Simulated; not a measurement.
# Si2Cd2Li, a composed functional: a self-consistent calculation at fixed positions

Program: an electronic-structure code (development build), plane waves with its own PAW datasets. The cell is a known structure type with other elements put in, at an estimated volume. It was generated, and needn't be a real material.

## Input

Lengths are in Å, energies in eV and positions fractional. Keys for the starting density, mixing and convergence are left out.

```yaml
crystal:
  lattice:
    - [0.0, 4.146894, 0.0]
    - [4.146894, 0.0, 0.0]
    - [2.073447, 2.073447, -5.041583]
  atoms:
    - { symbol: Si, position: [0.375, 0.375, 0.25] }
    - { symbol: Si, position: [0.625, 0.625, 0.75] }
    - { symbol: Cd, position: [0.75, 0.25, 0.5] }
    - { symbol: Cd, position: [0.25, 0.75, 0.5] }
    - { symbol: Li, position: [0.0, 0.0, 0.0] }
kpoints:
  mp_grid: { grid: [3, 3, 2], shift: [0, 0, 0] }
magnetization:
  spin_polarized: false
scf:
  occupations: { method: cold, width: 0.0238 }
hamiltonian:
  pseudopotentials: { kind: paw }
  xc:
    exchange: hjs_pbesol
    correlation: pbesol
    exx: { coeff: 0.326, omega: 0.176 }
basis:
  ecutwfc: 420
```

## Result

The hybrid ran on the mesh above. Its free energy and density were then corrected to a 5×5×4 mesh, by adding the change that a PBEsol run showed between the two meshes.

- Free energy: -17884.5541 eV per cell, -3576.9108 eV per atom (its zero depends on the PAW datasets)
- Valence electrons: 51
- k-points at the start of the run: 8
- Spin: not polarised

Electrons near each atom are the smooth valence density's integral over a sphere (radii in Å: Si 1.40, Cd 1.40, Li 1.40). The spheres may overlap, only waves up to 11 Å⁻¹ are summed, and the values aren't ionic charges.

| Atom | Electrons |
|---|---|
| Si 1 | 3.67 |
| Si 2 | 3.67 |
| Cd 3 | 19.29 |
| Cd 4 | 19.29 |
| Li 5 | 2.40 |

Long-wave Fourier components of the smooth valence density, as its integral over the cell times exp(-iG·r), in electrons:

| h k l | d, Å | Re | Im |
|---|---|---|---|
| 0 0 1 | 5.042 | -31.8 | 0.00 |
| 0 1 0 | 3.835 | -0.64 | 0.00 |
| 0 1 1 | 3.835 | -0.63 | 0.00 |
| 1 0 0 | 3.835 | -0.64 | 0.00 |
| 1 0 1 | 3.835 | -0.63 | 0.00 |
| 1 1 1 | 2.932 | -22.7 | 0.00 |
| 1 -1 0 | 2.932 | -22.7 | 0.00 |
| 0 1 2 | 2.611 | 2.64 | 0.00 |
| 0 1 -1 | 2.611 | 2.64 | 0.00 |
| 1 0 2 | 2.611 | 2.64 | 0.00 |
| 1 0 -1 | 2.611 | 2.64 | 0.00 |
| 1 1 0 | 2.535 | 25.2 | 0.00 |
| 1 1 2 | 2.535 | 25.2 | 0.00 |
| 1 -1 1 | 2.535 | 25.2 | 0.00 |

This state isn't known to be the ground state.
